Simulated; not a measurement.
# RbBrAl2H6, a composed functional: a self-consistent calculation at fixed positions

Program: an electronic-structure code (development build), plane waves with its own PAW datasets. The cell is a stack of two films. It was generated, and needn't be a real material.

## Input

Lengths are in Å, energies in eV and positions fractional. Keys for the starting density, mixing and convergence are left out.

```yaml
crystal:
  lattice:
    - [4.576638, -0.005198, 0.01069]
    - [-2.283818, -3.876166, -0.001691]
    - [0.021068, -0.008315, 8.822883]
  atoms:
    - { symbol: Rb, position: [0.64163, 0.084217, 0.11301] }
    - { symbol: Br, position: [0.313518, 0.425524, 0.376472] }
    - { symbol: Al, position: [0.511399, 0.573481, 0.890803] }
    - { symbol: Al, position: [0.83654, 0.190451, 0.706556] }
    - { symbol: H, position: [0.132117, 0.48005, 0.787113] }
    - { symbol: H, position: [0.719722, 0.831013, 0.803299] }
    - { symbol: H, position: [0.516065, 0.220578, 0.783569] }
    - { symbol: H, position: [0.513942, 0.931681, 0.624239] }
    - { symbol: H, position: [0.852194, 0.556489, 0.603471] }
    - { symbol: H, position: [0.155424, 0.162052, 0.615687] }
kpoints:
  mp_grid: { grid: [5, 5, 2], shift: [0.0, 0.0, 0.0] }
magnetization:
  spin_polarized: false
scf:
  occupations: { method: fermi_dirac, width: 0.0169 }
  lower_state_search: "off"
hamiltonian:
  pseudopotentials: { kind: paw }
  xc: { exchange: { rpw86: 0.7, pbe: 0.3 }, correlation: pbe }
basis:
  ecutwfc: 420
```

## Result

- Free energy: -7282.0702 eV per cell, -728.2070 eV per atom (its zero depends on the PAW datasets)
- Energy extrapolated to zero smearing: -7282.0684 eV per cell
- Valence electrons: 28
- k-points at the start of the run: 26
- Spin: not polarised

Electrons near each atom are the smooth valence density's integral over a sphere (radii in Å: Rb 1.40, Br 1.40, Al 1.40, H 0.66). The spheres may overlap, only waves up to 11 Å⁻¹ are summed, and the values aren't ionic charges.

| Atom | Electrons |
|---|---|
| Rb 1 | 7.49 |
| Br 2 | 5.94 |
| Al 3 | 2.46 |
| Al 4 | 2.86 |
| H 5 | 0.75 |
| H 6 | 0.88 |
| H 7 | 0.69 |
| H 8 | 0.70 |
| H 9 | 0.57 |
| H 10 | 0.59 |

Long-wave Fourier components of the smooth valence density, as its integral over the cell times exp(-iG·r), in electrons:

| h k l | d, Å | Re | Im |
|---|---|---|---|
| 0 0 1 | 8.823 | 1.09 | -1.08 |
| 0 0 2 | 4.411 | -1.82 | -1.82 |
| 1 0 0 | 3.946 | -6.07 | 1.80 |
| 1 -1 0 | 3.938 | -1.83 | 6.04 |
| 0 1 0 | 3.879 | 0.53 | -5.37 |
| 1 0 1 | 3.609 | -3.51 | 7.98 |
| 1 -1 1 | 3.600 | -2.82 | 0.99 |
| 1 0 -1 | 3.595 | -1.54 | 2.71 |
| 1 -1 -1 | 3.592 | -6.41 | -0.56 |
| 0 1 1 | 3.553 | 2.47 | -0.75 |
| 0 1 -1 | 3.548 | 6.66 | 0.27 |
| 1 0 2 | 2.948 | 5.30 | 0.81 |
| 1 -1 2 | 2.942 | -0.92 | 6.20 |
| 0 0 3 | 2.941 | -0.26 | -5.14 |

This state isn't known to be the ground state.
